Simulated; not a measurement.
# Mn2F4, a composed functional: a self-consistent calculation at fixed positions

Program: an electronic-structure code (development build), plane waves with its own PAW datasets. The cell is strained, with displaced atoms. It was generated, and needn't be a real material.

## Input

Lengths are in Å, energies in eV and positions fractional. Keys for the starting density, mixing and convergence are left out.

```yaml
crystal:
  lattice:
    - [4.798612, 0.042525, -0.070742]
    - [0.042525, 4.962076, -0.096593]
    - [-0.048046, -0.065604, 3.433701]
  atoms:
    - { symbol: Mn, position: [0.974027, 0.035863, 0.013644], spin: 4.5 }
    - { symbol: Mn, position: [0.480953, 0.506039, 0.491487], spin: -4.5 }
    - { symbol: F, position: [0.266624, 0.349384, 0.021333], spin: 0.0 }
    - { symbol: F, position: [0.21054, 0.805833, 0.595774], spin: 0.0 }
    - { symbol: F, position: [0.694459, 0.702686, 0.00466], spin: 0.0 }
    - { symbol: F, position: [0.80341, 0.111833, 0.50511], spin: 0.0 }
kpoints:
  mp_grid: { grid: [4, 4, 5], shift: [0.5, 0.5, 0.0] }
magnetization:
  spin_polarized: true
scf:
  occupations: { method: fermi_dirac }
hamiltonian:
  pseudopotentials: { kind: paw }
  xc: { exchange: { rpw86: 0.84, rpbe: 0.16 }, correlation: pbe }
basis:
  ecutwfc: 420
```

## Result

- Free energy: -11100.1890 eV per cell, -1850.0315 eV per atom (its zero depends on the PAW datasets)
- Energy extrapolated to zero smearing: -11100.1890 eV per cell
- Valence electrons: 58
- k-points at the start of the run: 40
- Spin: collinear
- Total spin moment of the cell: about 0.0 μB

Electrons near each atom are the smooth valence density's integral over a sphere (radii in Å: Mn 1.40, F 0.96). The spheres may overlap, only waves up to 11 Å⁻¹ are summed, and the values aren't ionic charges. The spin moments are the program's own, from other spheres that don't overlap.

| Atom | Electrons | Spin moment, μB |
|---|---|---|
| Mn 1 | 14.33 | 3.90 |
| Mn 2 | 14.01 | -3.99 |
| F 3 | 6.72 | -0.03 |
| F 4 | 6.72 | -0.02 |
| F 5 | 6.70 | -0.02 |
| F 6 | 6.77 | 0.08 |

Long-wave Fourier components of the smooth valence density, as its integral over the cell times exp(-iG·r), in electrons:

| h k l | d, Å | Re | Im |
|---|---|---|---|
| 0 1 0 | 4.959 | 1.19 | 0.59 |
| 1 0 0 | 4.797 | 0.76 | 0.00 |
| 1 1 0 | 3.477 | 23.9 | 2.96 |
| 0 0 1 | 3.431 | 0.97 | 1.03 |
| 1 -1 0 | 3.419 | 25.0 | 11.3 |
| 0 1 -1 | 2.873 | 12.8 | -3.84 |
| 1 0 -1 | 2.829 | 12.2 | 1.19 |
| 0 1 1 | 2.772 | 5.99 | -1.12 |
| 1 0 1 | 2.754 | 16.5 | 2.36 |
| 1 1 -1 | 2.502 | -16.4 | -5.35 |
| 0 2 0 | 2.479 | 8.90 | -4.48 |
| 1 -1 1 | 2.429 | 15.4 | -1.85 |
| 1 -1 -1 | 2.414 | 11.2 | 6.54 |
| 2 0 0 | 2.398 | 1.04 | 3.65 |

This state isn't known to be the ground state.
